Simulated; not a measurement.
# H4B2Ir4Tm4, a composed functional: a self-consistent calculation at fixed positions

Program: an electronic-structure code (development build), plane waves with its own PAW datasets. The cell is a stack of two films. It was generated, and needn't be a real material.

## Input

Lengths are in Å, energies in eV and positions fractional. Keys for the starting density, mixing and convergence are left out.

```yaml
crystal:
  lattice:
    - [3.593499, 0.026979, 0.050799]
    - [-0.513476, -4.28334, -0.100865]
    - [0.19226, 0.301442, 13.494375]
  atoms:
    - { symbol: H, position: [0.57156, 0.934291, 0.117798] }
    - { symbol: H, position: [0.421598, 0.381081, 0.032089] }
    - { symbol: H, position: [0.010918, 0.765995, 0.058378] }
    - { symbol: H, position: [0.136233, 0.31474, 0.155692] }
    - { symbol: B, position: [0.889085, 0.234782, 0.047476] }
    - { symbol: B, position: [0.636959, 0.427769, 0.146824] }
    - { symbol: Ir, position: [0.773509, 0.884201, 0.319126] }
    - { symbol: Ir, position: [0.777812, 0.338714, 0.503101] }
    - { symbol: Ir, position: [0.76131, 0.857057, 0.705032] }
    - { symbol: Ir, position: [0.785888, 0.362449, 0.897832] }
    - { symbol: Tm, position: [0.264573, 0.381609, 0.290583] }
    - { symbol: Tm, position: [0.269566, 0.891486, 0.50368] }
    - { symbol: Tm, position: [0.334262, 0.389857, 0.710389] }
    - { symbol: Tm, position: [0.26185, 0.869304, 0.890206] }
kpoints:
  mp_grid: { grid: [5, 4, 2], shift: [0.0, 0.0, 0.5] }
magnetization:
  spin_polarized: false
scf:
  occupations: { method: fermi_dirac, width: 0.0506 }
  lower_state_search: "off"
hamiltonian:
  pseudopotentials: { kind: paw }
  xc: { exchange: rpbe, correlation: pbe }
basis:
  ecutwfc: 420
```

## Result

- Free energy: -99858.8387 eV per cell, -7132.7742 eV per atom (its zero depends on the PAW datasets)
- Energy extrapolated to zero smearing: -99858.5866 eV per cell
- Valence electrons: 170
- k-points at the start of the run: 20
- Spin: not polarised

Electrons near each atom are the smooth valence density's integral over a sphere (radii in Å: H 0.66, B 1.15, Ir 1.40, Tm 1.40). The spheres may overlap, only waves up to 11 Å⁻¹ are summed, and the values aren't ionic charges.

| Atom | Electrons |
|---|---|
| H 1 | 0.49 |
| H 2 | 0.54 |
| H 3 | 0.52 |
| H 4 | 0.64 |
| B 5 | 2.60 |
| B 6 | 2.53 |
| Ir 7 | 15.88 |
| Ir 8 | 15.90 |
| Ir 9 | 15.99 |
| Ir 10 | 16.08 |
| Tm 11 | 21.22 |
| Tm 12 | 21.14 |
| Tm 13 | 21.24 |
| Tm 14 | 21.12 |

Long-wave Fourier components of the smooth valence density, as its integral over the cell times exp(-iG·r), in electrons:

| h k l | d, Å | Re | Im |
|---|---|---|---|
| 0 0 1 | 13.481 | -23.6 | 20.8 |
| 0 0 2 | 6.740 | -12.3 | 30.7 |
| 0 0 3 | 4.494 | 1.94 | 21.2 |
| 0 1 0 | 4.276 | -0.05 | -4.22 |
| 0 1 -1 | 4.129 | 2.02 | -3.51 |
| 0 1 1 | 4.025 | -11.5 | 2.05 |
| 0 1 -2 | 3.685 | 25.0 | -0.88 |
| 1 0 0 | 3.564 | -6.46 | -19.0 |
| 0 1 2 | 3.541 | 12.7 | 15.4 |
| 1 0 1 | 3.465 | 5.63 | -3.72 |
| 1 0 -1 | 3.426 | 0.77 | 9.17 |
| 0 0 4 | 3.370 | 22.3 | 7.32 |
| 1 0 2 | 3.181 | 14.0 | 10.7 |
| 0 1 -3 | 3.168 | -13.5 | -8.04 |

This state isn't known to be the ground state.
